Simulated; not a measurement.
# Sn4P4Li3Sb3, a composed functional: a self-consistent calculation at fixed positions

Program: an electronic-structure code (development build), plane waves with its own PAW datasets. The cell is a stack of two films. It was generated, and needn't be a real material.

## Input

Lengths are in Å, energies in eV and positions fractional. Keys for the starting density, mixing and convergence are left out.

```yaml
crystal:
  lattice:
    - [3.965706, 0.071283, -0.206535]
    - [-1.921908, -3.621949, 0.134344]
    - [-1.215114, -0.252033, 21.85315]
  atoms:
    - { symbol: Sn, position: [0.009294, 0.880641, 0.044558] }
    - { symbol: Sn, position: [0.305663, 0.441516, 0.179567] }
    - { symbol: Sn, position: [0.621989, 0.056587, 0.326824] }
    - { symbol: Sn, position: [0.92292, 0.647525, 0.468525] }
    - { symbol: P, position: [0.727262, 0.257286, 0.094958] }
    - { symbol: P, position: [0.023578, 0.848698, 0.241813] }
    - { symbol: P, position: [0.286629, 0.453004, 0.386029] }
    - { symbol: P, position: [0.620788, 0.031398, 0.524724] }
    - { symbol: Li, position: [0.557969, 0.519022, 0.680081] }
    - { symbol: Li, position: [0.256331, 0.858871, 0.817756] }
    - { symbol: Li, position: [0.030057, 0.251461, 0.961926] }
    - { symbol: Sb, position: [0.173127, 0.873752, 0.619529] }
    - { symbol: Sb, position: [0.897531, 0.228017, 0.746243] }
    - { symbol: Sb, position: [0.603904, 0.561944, 0.886597] }
kpoints:
  mp_grid: { grid: [5, 5, 1], shift: [0.5, 0.0, 0.0] }
magnetization:
  spin_polarized: false
scf:
  occupations: { method: gaussian, width: 0.2959 }
  lower_state_search: "off"
hamiltonian:
  pseudopotentials: { kind: paw }
  xc: { exchange: slater, correlation: lyp }
basis:
  ecutwfc: 420
```

## Result

- Free energy: -45539.8223 eV per cell, -3252.8444 eV per atom (its zero depends on the PAW datasets)
- Energy extrapolated to zero smearing: -45539.6618 eV per cell
- Valence electrons: 130
- k-points at the start of the run: 13
- Spin: not polarised

Electrons near each atom are the smooth valence density's integral over a sphere (radii in Å: Sn 1.40, P 1.39, Li 1.40, Sb 1.40). The spheres may overlap, only waves up to 11 Å⁻¹ are summed, and the values aren't ionic charges.

| Atom | Electrons |
|---|---|
| Sn 1 | 12.39 |
| Sn 2 | 12.28 |
| Sn 3 | 12.27 |
| Sn 4 | 12.30 |
| P 5 | 4.53 |
| P 6 | 4.40 |
| P 7 | 4.45 |
| P 8 | 4.38 |
| Li 9 | 3.06 |
| Li 10 | 2.87 |
| Li 11 | 2.94 |
| Sb 12 | 13.00 |
| Sb 13 | 13.03 |
| Sb 14 | 13.03 |

Long-wave Fourier components of the smooth valence density, as its integral over the cell times exp(-iG·r), in electrons:

| h k l | d, Å | Re | Im |
|---|---|---|---|
| 0 0 1 | 21.757 | -2.13 | -0.68 |
| 0 0 2 | 10.879 | -2.72 | -2.40 |
| 0 0 3 | 7.253 | -0.51 | -4.60 |
| 0 0 4 | 5.439 | -4.08 | 0.57 |
| 0 0 5 | 4.351 | -5.72 | -5.30 |
| 0 0 6 | 3.626 | 3.13 | -5.17 |
| 0 1 0 | 3.586 | 0.96 | 6.34 |
| 0 1 1 | 3.550 | -8.11 | -6.21 |
| 0 1 -1 | 3.528 | -6.04 | -4.79 |
| 1 -1 -1 | 3.471 | 16.3 | 7.37 |
| 1 0 -1 | 3.463 | 2.59 | -7.00 |
| 1 0 0 | 3.460 | 11.8 | 4.26 |
| 1 -1 0 | 3.458 | 3.01 | -7.43 |
| 0 1 2 | 3.426 | 1.69 | 11.9 |

This state isn't known to be the ground state.
